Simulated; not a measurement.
# O2P2Fe2, r2SCAN +U: a self-consistent calculation at fixed positions

Program: an electronic-structure code (development build), plane waves with its own PAW datasets. The cell is a known structure type with other elements put in, at an estimated volume. It was generated, and needn't be a real material.

## Input

Lengths are in Å, energies in eV and positions fractional. Keys for the starting density, mixing and convergence are left out.

```yaml
crystal:
  lattice:
    - [-4.11778222, 0.0, 0.0]
    - [0.0, 0.0, 4.7760126]
    - [0.0, 4.14450034, 2.3880063]
  atoms:
    - { symbol: O, position: [0.75, 0.1337, 0.7342] }
    - { symbol: O, position: [0.25, 0.8679, 0.2658] }
    - { symbol: P, position: [0.75, 0.6725, 0.655] }
    - { symbol: P, position: [0.25, 0.3275, 0.345] }
    - { symbol: Fe, position: [0.0, 0.0062, 0.0] }
    - { symbol: Fe, position: [0.5, 0.0062, 0.0] }
kpoints:
  mp_grid: { grid: [5, 4, 4], shift: [0.5, 0.0, 0.5] }
magnetization:
  spin_polarized: false
scf:
  occupations: { method: fermi_dirac, width: 0.0305 }
  lower_state_search: "off"
hamiltonian:
  pseudopotentials: { kind: paw }
  xc: r2scan
  hubbard:
    projectors: all-electron-ortho-atomic
    sites: [{ species: Fe, l: d, u_eff: 4.48 }]
basis:
  ecutwfc: 500
```

## Result

- Free energy: -11602.0191 eV per cell, -1933.6699 eV per atom (its zero depends on the PAW datasets)
- Energy extrapolated to zero smearing: -11602.0116 eV per cell
- Valence electrons: 54
- k-points at the start of the run: 18
- Spin: not polarised

Electrons near each atom are the smooth valence density's integral over a sphere (radii in Å: O 0.95, P 1.39, Fe 1.40). The spheres may overlap, only waves up to 11 Å⁻¹ are summed, and the values aren't ionic charges.

| Atom | Electrons |
|---|---|
| O 1 | 6.33 |
| O 2 | 6.33 |
| P 3 | 3.90 |
| P 4 | 3.90 |
| Fe 5 | 19.33 |
| Fe 6 | 19.33 |

Eigenvalues of the Hubbard occupation matrices (for one spin):

- Fe 5 3d: 0.38 0.54 0.61 0.91 0.97
- Fe 6 3d: 0.38 0.54 0.61 0.91 0.97

Long-wave Fourier components of the smooth valence density, as its integral over the cell times exp(-iG·r), in electrons:

| h k l | d, Å | Re | Im |
|---|---|---|---|
| 0 0 1 | 4.144 | 22.4 | 0.00 |
| 0 1 0 | 4.138 | 30.5 | -1.07 |
| 0 1 1 | 4.138 | 30.5 | -1.07 |
| 1 0 1 | 2.921 | -10.9 | 0.00 |
| 1 0 -1 | 2.921 | 10.9 | 0.00 |
| 1 1 0 | 2.919 | 3.63 | -0.03 |
| 1 1 1 | 2.919 | -3.63 | 0.03 |
| 1 -1 0 | 2.919 | -3.63 | -0.03 |
| 1 -1 -1 | 2.919 | 3.63 | 0.03 |
| 0 1 2 | 2.392 | 15.4 | -0.75 |
| 0 1 -1 | 2.392 | 15.4 | -0.75 |
| 0 2 1 | 2.388 | 28.9 | -1.60 |
| 0 0 2 | 2.072 | 11.0 | 0.00 |
| 0 2 0 | 2.069 | 16.4 | -1.36 |

This state isn't known to be the ground state.
